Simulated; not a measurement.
# Fe2S4H4, r2SCAN: a self-consistent calculation at fixed positions

Program: an electronic-structure code (development build), plane waves with its own PAW datasets. The cell is a known structure type with other elements put in, at an estimated volume. It was generated, and needn't be a real material.

## Input

Lengths are in Å, energies in eV and positions fractional. Keys for the starting density, mixing and convergence are left out.

```yaml
crystal:
  lattice:
    - [1.81751744, 3.14803568, 0.0]
    - [-1.81751744, 3.14803568, 5.51837144]
    - [3.63503487, 0.0, 5.51837144]
  atoms:
    - { symbol: Fe, position: [0.0, 0.0, 0.0] }
    - { symbol: Fe, position: [0.5, 0.5, 0.5] }
    - { symbol: S, position: [0.10935, 0.55735, 0.22395] }
    - { symbol: S, position: [0.60935, 0.05735, 0.72395] }
    - { symbol: S, position: [0.39065, 0.94265, 0.27605] }
    - { symbol: S, position: [0.89065, 0.44265, 0.77605] }
    - { symbol: H, position: [0.20805, 0.43035, 0.15355] }
    - { symbol: H, position: [0.70805, 0.93035, 0.65355] }
    - { symbol: H, position: [0.29195, 0.06965, 0.34645] }
    - { symbol: H, position: [0.79195, 0.56965, 0.84645] }
kpoints:
  mp_grid: { grid: [5, 4, 4], shift: [0.5, 0.5, 0.5] }
magnetization:
  spin_polarized: true
scf:
  occupations: { method: fermi_dirac }
hamiltonian:
  pseudopotentials: { kind: paw }
  xc: r2scan
basis:
  ecutwfc: 500
```

## Result

- Free energy: -12655.8895 eV per cell, -1265.5889 eV per atom (its zero depends on the PAW datasets)
- Energy extrapolated to zero smearing: -12655.8811 eV per cell
- Valence electrons: 60
- k-points at the start of the run: 40 (the crystal's symmetry wasn't imposed)
- Spin: collinear
- Total spin moment of the cell: about 0.0 μB

Electrons near each atom are the smooth valence density's integral over a sphere (radii in Å: Fe 1.40, S 1.32, H 0.66). The spheres may overlap, only waves up to 11 Å⁻¹ are summed, and the values aren't ionic charges. The spin moments are the program's own, from other spheres that don't overlap.

| Atom | Electrons | Spin moment, μB |
|---|---|---|
| Fe 1 | 15.47 | -3.35 |
| Fe 2 | 15.47 | 3.35 |
| S 3 | 5.93 | 0.01 |
| S 4 | 5.93 | -0.01 |
| S 5 | 5.93 | -0.01 |
| S 6 | 5.93 | 0.01 |
| H 7 | 1.06 | 0.00 |
| H 8 | 1.06 | 0.00 |
| H 9 | 1.06 | 0.00 |
| H 10 | 1.06 | 0.00 |

Long-wave Fourier components of the smooth valence density, as its integral over the cell times exp(-iG·r), in electrons:

| h k l | d, Å | Re | Im |
|---|---|---|---|
| 0 1 1 | 5.518 | 29.1 | 0.00 |
| 1 1 0 | 3.148 | 16.0 | 0.00 |
| 1 0 1 | 3.148 | 16.0 | 0.00 |
| 0 1 -1 | 3.148 | 17.2 | 0.00 |
| 0 2 2 | 2.759 | 13.8 | 0.00 |
| 1 0 -1 | 2.734 | 30.5 | 0.00 |
| 1 2 1 | 2.734 | 13.4 | 0.00 |
| 1 -1 0 | 2.734 | 13.4 | 0.00 |
| 0 2 0 | 2.734 | 29.8 | 0.00 |
| 1 1 2 | 2.734 | 30.5 | 0.00 |
| 0 0 2 | 2.734 | 12.2 | 0.00 |
| 1 3 2 | 2.075 | 18.7 | 0.00 |
| 1 -1 -2 | 2.075 | 18.7 | 0.00 |
| 1 -2 -1 | 2.075 | 18.7 | 0.00 |

This state isn't known to be the ground state.
